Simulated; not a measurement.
# NiMn3N, ωPBEh: a self-consistent calculation at fixed positions

Program: an electronic-structure code (development build), plane waves with its own PAW datasets. The cell is strained, with displaced atoms. It was generated, and needn't be a real material.

## Input

Lengths are in Å, energies in eV and positions fractional. Keys for the starting density, mixing and convergence are left out.

```yaml
crystal:
  lattice:
    - [3.888951, 0.024451, -0.046768]
    - [0.024451, 3.895187, 0.023143]
    - [-0.046768, 0.023143, 4.021404]
  atoms:
    - { symbol: Ni, position: [0.982914, 0.001534, 0.986363], spin: 2.0 }
    - { symbol: Mn, position: [0.032817, 0.480013, 0.477042], spin: -4.5 }
    - { symbol: Mn, position: [0.477827, 0.05993, 0.511367], spin: 4.5 }
    - { symbol: Mn, position: [0.502362, 0.523288, 0.991791], spin: -4.5 }
    - { symbol: "N", position: [0.487688, 0.481565, 0.489583] }
kpoints:
  mp_grid: { grid: [5, 5, 5], shift: [0, 0, 0] }
magnetization:
  spin_polarized: true
scf:
  occupations: { method: gaussian, width: 0.0256 }
hamiltonian:
  pseudopotentials: { kind: paw }
  xc: wpbeh
basis:
  ecutwfc: 420
```

## Result

- Free energy: -17917.8921 eV per cell, -3583.5784 eV per atom (its zero depends on the PAW datasets)
- Energy extrapolated to zero smearing: -17917.8920 eV per cell
- Valence electrons: 68
- k-points at the start of the run: 63
- Spin: collinear
- Total spin moment of the cell: about -4.8 μB

Electrons near each atom are the smooth valence density's integral over a sphere (radii in Å: Ni 1.38, Mn 1.40, N 1.02). The spheres may overlap, only waves up to 11 Å⁻¹ are summed, and the values aren't ionic charges. The spin moments are the program's own, from other spheres that don't overlap.

| Atom | Electrons | Spin moment, μB |
|---|---|---|
| Ni 1 | 17.50 | -0.91 |
| Mn 2 | 15.00 | -3.10 |
| Mn 3 | 15.30 | 2.84 |
| Mn 4 | 14.61 | -3.53 |
| N 5 | 5.48 | 0.05 |

Long-wave Fourier components of the smooth valence density, as the integral over the cell of the density times exp(-iG·r), in electrons:

| h k l | d, Å | Re | Im |
|---|---|---|---|
| 0 0 1 | 4.020 | -0.64 | 0.80 |
| 0 1 0 | 3.895 | -1.19 | -4.77 |
| 1 0 0 | 3.888 | -0.85 | -2.60 |
| 1 0 -1 | 2.829 | 6.87 | 6.55 |
| 0 1 1 | 2.814 | 7.08 | 9.54 |
| 0 1 -1 | 2.781 | 7.04 | 3.68 |
| 1 1 0 | 2.769 | 6.49 | 3.49 |
| 1 0 1 | 2.762 | 6.10 | 3.91 |
| 1 -1 0 | 2.734 | 8.04 | 1.03 |
| 1 1 -1 | 2.290 | 34.0 | -5.33 |
| 1 -1 -1 | 2.288 | 32.0 | 2.13 |
| 1 1 1 | 2.272 | 33.7 | -1.54 |
| 1 -1 1 | 2.235 | 32.5 | 5.77 |
| 0 0 2 | 2.010 | 34.8 | 3.93 |

This state isn't known to be the ground state.
